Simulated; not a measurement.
# I2O8Rb2, PBE: a self-consistent calculation at fixed positions

Program: an electronic-structure code (development build), plane waves with its own PAW datasets. The cell is disordered. It was generated, and needn't be a real material.

## Input

Lengths are in Å, energies in eV and positions fractional. Keys for the starting density, mixing and convergence are left out.

```yaml
crystal:
  lattice:
    - [6.808542, 0.256238, -0.264151]
    - [-1.326602, 5.978301, -0.461153]
    - [0.389814, -0.219057, 6.116551]
  atoms:
    - { symbol: I, position: [0.209848, 0.508711, 0.497232] }
    - { symbol: I, position: [0.080288, 0.574925, 0.047357] }
    - { symbol: O, position: [0.872734, 0.028744, 0.159592] }
    - { symbol: O, position: [0.8808, 0.329876, 0.33331] }
    - { symbol: O, position: [0.316574, 0.918631, 0.471486] }
    - { symbol: O, position: [0.069725, 0.864744, 0.653873] }
    - { symbol: O, position: [0.91645, 0.675484, 0.401163] }
    - { symbol: O, position: [0.596535, 0.295431, 0.429562] }
    - { symbol: O, position: [0.788453, 0.211735, 0.932627] }
    - { symbol: O, position: [0.021978, 0.205907, 0.701563] }
    - { symbol: Rb, position: [0.652851, 0.671498, 0.807172] }
    - { symbol: Rb, position: [0.318936, 0.126541, 0.042044] }
kpoints:
  mp_grid: { grid: [3, 3, 3], shift: [0.0, 0.5, 0.5] }
magnetization:
  spin_polarized: false
scf:
  occupations: { method: fermi_dirac }
  lower_state_search: "off"
hamiltonian:
  pseudopotentials: { kind: paw }
  xc: pbe
basis:
  ecutwfc: 420
```

## Result

- Free energy: -26070.2458 eV per cell, -2172.5205 eV per atom (its zero depends on the PAW datasets)
- Energy extrapolated to zero smearing: -26070.0516 eV per cell
- Valence electrons: 100
- k-points at the start of the run: 14
- Spin: not polarised

Electrons near each atom are the smooth valence density's integral over a sphere (radii in Å: I 1.40, O 0.95, Rb 1.40). The spheres may overlap, only waves up to 11 Å⁻¹ are summed, and the values aren't ionic charges.

| Atom | Electrons |
|---|---|
| I 1 | 14.80 |
| I 2 | 14.90 |
| O 3 | 5.17 |
| O 4 | 5.17 |
| O 5 | 5.22 |
| O 6 | 5.19 |
| O 7 | 5.26 |
| O 8 | 5.19 |
| O 9 | 5.19 |
| O 10 | 5.20 |
| Rb 11 | 7.45 |
| Rb 12 | 7.46 |

Long-wave Fourier components of the smooth valence density, as the integral over the cell of the density times exp(-iG·r), in electrons:

| h k l | d, Å | Re | Im |
|---|---|---|---|
| 1 0 0 | 6.712 | 27.5 | -11.1 |
| 0 0 1 | 6.086 | -5.91 | -3.71 |
| 0 1 0 | 6.000 | -15.4 | -1.68 |
| 1 -1 0 | 4.921 | -17.8 | 2.74 |
| 0 1 -1 | 4.558 | 10.9 | -6.18 |
| 1 0 1 | 4.513 | 3.87 | 5.67 |
| 1 0 -1 | 4.505 | 3.12 | 12.4 |
| 1 1 0 | 4.129 | -1.44 | 11.5 |
| 0 1 1 | 4.035 | 2.00 | 0.93 |
| 1 -1 1 | 4.030 | -4.37 | 12.7 |
| 1 -1 -1 | 3.651 | 2.90 | -11.2 |
| 1 1 -1 | 3.556 | -16.7 | -4.91 |
| 2 0 0 | 3.356 | -4.25 | -5.97 |
| 1 1 1 | 3.293 | 3.27 | 2.33 |

This state isn't known to be the ground state.
